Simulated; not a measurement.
# Lu4, PBE: a self-consistent calculation at fixed positions

Program: an electronic-structure code (development build), plane waves with its own PAW datasets. The cell is strained, with displaced atoms. It was generated, and needn't be a real material.

## Input

Lengths are in Å, energies in eV and positions fractional. Keys for the starting density, mixing and convergence are left out.

```yaml
crystal:
  lattice:
    - [5.130295, 2.941542, -0.110701]
    - [-1.738598, 2.990905, -0.032174]
    - [1.633633, 2.871434, 5.259524]
  atoms:
    - { symbol: Lu, position: [0.080409, 0.318088, 0.261757] }
    - { symbol: Lu, position: [0.582485, 0.959468, 0.232272] }
    - { symbol: Lu, position: [0.456249, 0.141416, 0.693349] }
    - { symbol: Lu, position: [0.955622, 0.654768, 0.73974] }
kpoints:
  mp_grid: { grid: [4, 5, 4], shift: [0.0, 0.5, 0.5] }
magnetization:
  spin_polarized: false
scf:
  occupations: { method: fermi_dirac }
  lower_state_search: "off"
hamiltonian:
  pseudopotentials: { kind: paw }
  xc: pbe
basis:
  ecutwfc: 420
```

## Result

- Free energy: -58929.0110 eV per cell, -14732.2528 eV per atom (its zero depends on the PAW datasets)
- Energy extrapolated to zero smearing: -58928.9174 eV per cell
- Valence electrons: 100
- k-points at the start of the run: 40
- Spin: not polarised

Electrons near each atom are the smooth valence density's integral over a sphere (radii in Å: Lu 1.40). The spheres may overlap, only waves up to 11 Å⁻¹ are summed, and the values aren't ionic charges.

| Atom | Electrons |
|---|---|
| Lu 1 | 22.92 |
| Lu 2 | 22.99 |
| Lu 3 | 22.93 |
| Lu 4 | 22.95 |

Long-wave Fourier components of the smooth valence density, as its integral over the cell times exp(-iG·r), in electrons:

| h k l | d, Å | Re | Im |
|---|---|---|---|
| 0 0 1 | 5.327 | -8.22 | -1.22 |
| 1 0 0 | 5.253 | 0.11 | 0.34 |
| 1 0 1 | 5.088 | 2.20 | 4.65 |
| 0 1 0 | 3.308 | 11.2 | -11.0 |
| 0 1 1 | 3.272 | -14.4 | -3.70 |
| 1 0 -1 | 3.096 | 2.15 | 2.11 |
| 1 0 2 | 2.995 | -3.50 | 12.8 |
| 1 -1 0 | 2.994 | -23.1 | -2.94 |
| 1 1 1 | 2.977 | -20.9 | 1.01 |
| 2 0 1 | 2.955 | -51.8 | 6.12 |
| 0 0 2 | 2.664 | -59.0 | -13.6 |
| 1 1 0 | 2.639 | -53.0 | 13.9 |
| 2 0 0 | 2.627 | 43.2 | -10.3 |
| 1 -1 -1 | 2.613 | -53.7 | 6.85 |

This state isn't known to be the ground state.
